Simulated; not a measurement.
# Ca2Ti2P6, RPBE +U: a self-consistent calculation at fixed positions

Program: an electronic-structure code (development build), plane waves with its own PAW datasets. The cell is a known structure type with other elements put in, at an estimated volume. It was generated, and needn't be a real material.

## Input

Lengths are in Å, energies in eV and positions fractional. Keys for the starting density, mixing and convergence are left out.

```yaml
crystal:
  lattice:
    - [4.477309, 0.0, 4.477309]
    - [0.0, 4.477309, 0.0]
    - [4.477309, 0.0, -4.477309]
  atoms:
    - { symbol: Ca, position: [0.0, 0.0, 0.0] }
    - { symbol: Ca, position: [0.5, 0.0, 0.5] }
    - { symbol: Ti, position: [0.0, 0.5, 0.5] }
    - { symbol: Ti, position: [0.5, 0.5, 0.0] }
    - { symbol: P, position: [0.25, 0.5, 0.75] }
    - { symbol: P, position: [0.75, 0.5, 0.25] }
    - { symbol: P, position: [0.0, 0.0, 0.5] }
    - { symbol: P, position: [0.5, 0.0, 0.0] }
    - { symbol: P, position: [0.25, 0.5, 0.25] }
    - { symbol: P, position: [0.75, 0.5, 0.75] }
kpoints:
  mp_grid: { grid: [3, 4, 3], shift: [0.0, 0.0, 0.0] }
magnetization:
  spin_polarized: true
  magnetic_field: 19.28
scf:
  occupations: { method: fermi_dirac }
hamiltonian:
  pseudopotentials: { kind: paw }
  xc: rpbe
  hubbard:
    projectors: all-electron-ortho-atomic
    sites: [{ species: Ti, l: d, u_eff: 2.45 }]
basis:
  ecutwfc: 420
```

## Result

- Free energy: -13201.3049 eV per cell, -1320.1305 eV per atom (its zero depends on the PAW datasets)
- Energy extrapolated to zero smearing: -13201.1923 eV per cell
- Valence electrons: 74
- k-points at the start of the run: 9
- Spin: collinear, with every site's spin moment under 0.01 μB

Electrons near each atom are the smooth valence density's integral over a sphere (radii in Å: Ca 1.40, Ti 1.40, P 1.39). The spheres may overlap, only waves up to 11 Å⁻¹ are summed, and the values aren't ionic charges.

| Atom | Electrons |
|---|---|
| Ca 1 | 8.39 |
| Ca 2 | 8.39 |
| Ti 3 | 12.10 |
| Ti 4 | 12.10 |
| P 5 | 4.67 |
| P 6 | 4.67 |
| P 7 | 4.68 |
| P 8 | 4.68 |
| P 9 | 4.67 |
| P 10 | 4.67 |

Long-wave Fourier components of the smooth valence density, as its integral over the cell times exp(-iG·r), in electrons:

| h k l | d, Å | Re | Im |
|---|---|---|---|
| 0 1 0 | 4.477 | -10.7 | 0.00 |
| 1 0 1 | 4.477 | -10.7 | 0.00 |
| 1 0 -1 | 4.477 | -10.7 | 0.00 |
| 0 0 2 | 3.166 | 23.0 | 0.00 |
| 1 1 1 | 3.166 | 23.0 | 0.00 |
| 1 1 -1 | 3.166 | 23.0 | 0.00 |
| 1 -1 1 | 3.166 | 23.0 | 0.00 |
| 1 -1 -1 | 3.166 | 23.0 | 0.00 |
| 2 0 0 | 3.166 | 23.0 | 0.00 |
| 0 1 2 | 2.585 | 4.04 | 0.00 |
| 0 1 -2 | 2.585 | 4.04 | 0.00 |
| 2 1 0 | 2.585 | 4.04 | 0.00 |
| 2 -1 0 | 2.585 | 4.04 | 0.00 |
| 0 2 0 | 2.239 | 23.2 | 0.00 |

This state isn't known to be the ground state.
